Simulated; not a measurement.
# Eu2, PBE: a self-consistent calculation at fixed positions

Program: an electronic-structure code (development build), plane waves with its own PAW datasets. The cell matches entry 9008534 of the Crystallography Open Database, at 0.970 times its volume per atom.

## Input

Lengths are in Å, energies in eV and positions fractional. Keys for the starting density, mixing and convergence are left out.

```yaml
crystal:
  lattice:
    - [0.0, 0.0, 4.5049408]
    - [-4.5049408, 4.5049408, 0.0]
    - [2.2524704, 2.2524704, -2.2524704]
  atoms:
    - { symbol: Eu, position: [0.0, 0.0, 0.0] }
    - { symbol: Eu, position: [0.5, 0.5, 0.0] }
kpoints:
  mp_grid: { grid: [5, 3, 6], shift: [0.0, 0.5, 0.5] }
magnetization:
  spin_polarized: true
scf:
  occupations: { method: fermi_dirac, width: 0.0142 }
hamiltonian:
  pseudopotentials: { kind: paw }
  xc: pbe
basis:
  ecutwfc: 420
```

## Result

- Free energy: -17532.9202 eV per cell, -8766.4601 eV per atom (its zero depends on the PAW datasets)
- Energy extrapolated to zero smearing: -17532.9196 eV per cell
- Valence electrons: 34
- k-points at the start of the run: 30
- Spin: collinear
- Total spin moment of the cell: about 14.5 μB

Electrons near each atom are the smooth valence density's integral over a sphere (radii in Å: Eu 1.40). The spheres may overlap, only waves up to 11 Å⁻¹ are summed, and the values aren't ionic charges. The spin moments are the program's own, from other spheres that don't overlap.

| Atom | Electrons | Spin moment, μB |
|---|---|---|
| Eu 1 | 14.75 | 7.02 |
| Eu 2 | 14.75 | 7.02 |

Long-wave Fourier components of the smooth valence density, as its integral over the cell times exp(-iG·r), in electrons:

| h k l | d, Å | Re | Im |
|---|---|---|---|
| 0 0 1 | 3.186 | 20.4 | 0.00 |
| 0 2 0 | 3.186 | 20.4 | 0.00 |
| 1 1 0 | 3.186 | 20.4 | 0.00 |
| 1 1 -1 | 3.186 | 20.4 | 0.00 |
| 1 -1 0 | 3.186 | 20.4 | 0.00 |
| 1 -1 -1 | 3.186 | 20.4 | 0.00 |
| 0 2 1 | 2.252 | 14.6 | 0.00 |
| 0 2 -1 | 2.252 | 14.6 | 0.00 |
| 2 0 -1 | 2.252 | 14.5 | 0.00 |
| 1 1 1 | 1.839 | 10.5 | 0.00 |
| 1 1 -2 | 1.839 | 10.5 | 0.00 |
| 1 3 0 | 1.839 | 10.5 | 0.00 |
| 1 3 -1 | 1.839 | 10.5 | 0.00 |
| 1 -3 0 | 1.839 | 10.5 | 0.00 |

This state isn't known to be the ground state.
